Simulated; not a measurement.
# MgS, a composed functional: a self-consistent calculation at fixed positions

Program: an electronic-structure code (development build), plane waves with its own PAW datasets. The cell is a known structure type with other elements put in, at an estimated volume. It was generated, and needn't be a real material.

## Input

Lengths are in Å, energies in eV and positions fractional. Keys for the starting density, mixing and convergence are left out.

```yaml
crystal:
  lattice:
    - [0.0, 2.65044, 2.65044]
    - [2.65044, 0.0, 2.65044]
    - [2.65044, 2.65044, 0.0]
  atoms:
    - { symbol: Mg, position: [0.0, 0.0, 0.0] }
    - { symbol: S, position: [0.5, 0.5, 0.5] }
kpoints:
  mp_grid: { grid: [6, 6, 6], shift: [0.0, 0.0, 0.0] }
magnetization:
  spin_polarized: false
scf:
  occupations: { method: gaussian, width: 0.1301 }
  lower_state_search: "off"
hamiltonian:
  pseudopotentials: { kind: paw }
  xc:
    exchange: { pbe: { weight: 1.0, kappa: 0.901, mu: 0.2639 } }
    correlation: lda
basis:
  ecutwfc: 420
```

## Result

- Free energy: -2873.9845 eV per cell, -1436.9922 eV per atom (its zero depends on the PAW datasets)
- Energy extrapolated to zero smearing: -2873.9845 eV per cell
- Valence electrons: 16
- k-points at the start of the run: 16
- Spin: not polarised

Electrons near each atom are the smooth valence density's integral over a sphere (radii in Å: Mg 1.40, S 1.32). The spheres may overlap, only waves up to 11 Å⁻¹ are summed, and the values aren't ionic charges.

| Atom | Electrons |
|---|---|
| Mg 1 | 8.88 |
| S 2 | 5.52 |

Long-wave Fourier components of the smooth valence density, as its integral over the cell times exp(-iG·r), in electrons:

| h k l | d, Å | Re | Im |
|---|---|---|---|
| 0 0 1 | 3.061 | 4.26 | 0.00 |
| 0 1 0 | 3.061 | 4.26 | 0.00 |
| 1 0 0 | 3.061 | 4.26 | 0.00 |
| 1 1 1 | 3.061 | 4.26 | 0.00 |
| 0 1 1 | 2.650 | 8.83 | 0.00 |
| 1 0 1 | 2.650 | 8.83 | 0.00 |
| 1 1 0 | 2.650 | 8.83 | 0.00 |
| 0 1 -1 | 1.874 | 6.07 | 0.00 |
| 1 0 -1 | 1.874 | 6.07 | 0.00 |
| 1 1 2 | 1.874 | 6.07 | 0.00 |
| 1 2 1 | 1.874 | 6.07 | 0.00 |
| 1 -1 0 | 1.874 | 6.07 | 0.00 |
| 2 1 1 | 1.874 | 6.07 | 0.00 |
| 0 1 2 | 1.598 | 4.83 | 0.00 |

This state isn't known to be the ground state.
